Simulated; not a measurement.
# Ni2P2Pr, PBEsol: a self-consistent calculation at fixed positions

Program: an electronic-structure code (development build), plane waves with its own PAW datasets. The cell is strained, with displaced atoms. It was generated, and needn't be a real material.

## Input

Lengths are in Å, energies in eV and positions fractional. Keys for the starting density, mixing and convergence are left out.

```yaml
crystal:
  lattice:
    - [-0.038149, 4.061998, 0.106542]
    - [3.998911, -0.038149, 0.009997]
    - [1.968373, 1.883964, -4.925008]
  atoms:
    - { symbol: Ni, position: [0.752253, 0.248785, 0.505593] }
    - { symbol: Ni, position: [0.218636, 0.770255, 0.517006] }
    - { symbol: P, position: [0.411533, 0.327846, 0.254105] }
    - { symbol: P, position: [0.626408, 0.633401, 0.747726] }
    - { symbol: Pr, position: [0.012239, 0.922564, 0.013703] }
kpoints:
  mp_grid: { grid: [5, 5, 4], shift: [0.5, 0.5, 0.0] }
magnetization:
  spin_polarized: false
scf:
  occupations: { method: cold, width: 0.2432 }
  lower_state_search: "off"
hamiltonian:
  pseudopotentials: { kind: paw }
  xc: pbesol
basis:
  ecutwfc: 420
```

## Result

- Free energy: -19935.6035 eV per cell, -3987.1207 eV per atom (its zero depends on the PAW datasets)
- Energy extrapolated to zero smearing: -19935.5528 eV per cell
- Valence electrons: 59
- k-points at the start of the run: 51
- Spin: not polarised

Electrons near each atom are the smooth valence density's integral over a sphere (radii in Å: Ni 1.38, P 1.39, Pr 1.40). The spheres may overlap, only waves up to 11 Å⁻¹ are summed, and the values aren't ionic charges.

| Atom | Electrons |
|---|---|
| Ni 1 | 17.87 |
| Ni 2 | 17.90 |
| P 3 | 4.81 |
| P 4 | 4.75 |
| Pr 5 | 10.45 |

Long-wave Fourier components of the smooth valence density, as its integral over the cell times exp(-iG·r), in electrons:

| h k l | d, Å | Re | Im |
|---|---|---|---|
| 0 0 1 | 4.978 | -23.1 | 1.48 |
| 1 0 0 | 3.828 | 6.49 | 0.21 |
| 0 1 0 | 3.718 | 5.52 | 2.96 |
| 0 1 1 | 3.703 | -0.49 | 2.80 |
| 1 0 1 | 3.691 | 1.98 | -0.83 |
| 1 -1 0 | 2.876 | -18.7 | -7.55 |
| 1 1 1 | 2.821 | -18.7 | 2.65 |
| 1 0 -1 | 2.637 | 2.58 | -0.72 |
| 0 1 -1 | 2.561 | 4.70 | 2.56 |
| 0 1 2 | 2.547 | 8.76 | 0.76 |
| 1 -1 -1 | 2.526 | 27.9 | 3.36 |
| 1 0 2 | 2.506 | 6.48 | -1.27 |
| 1 1 0 | 2.498 | 28.2 | 2.39 |
| 0 0 2 | 2.489 | 26.0 | -4.14 |

This state isn't known to be the ground state.
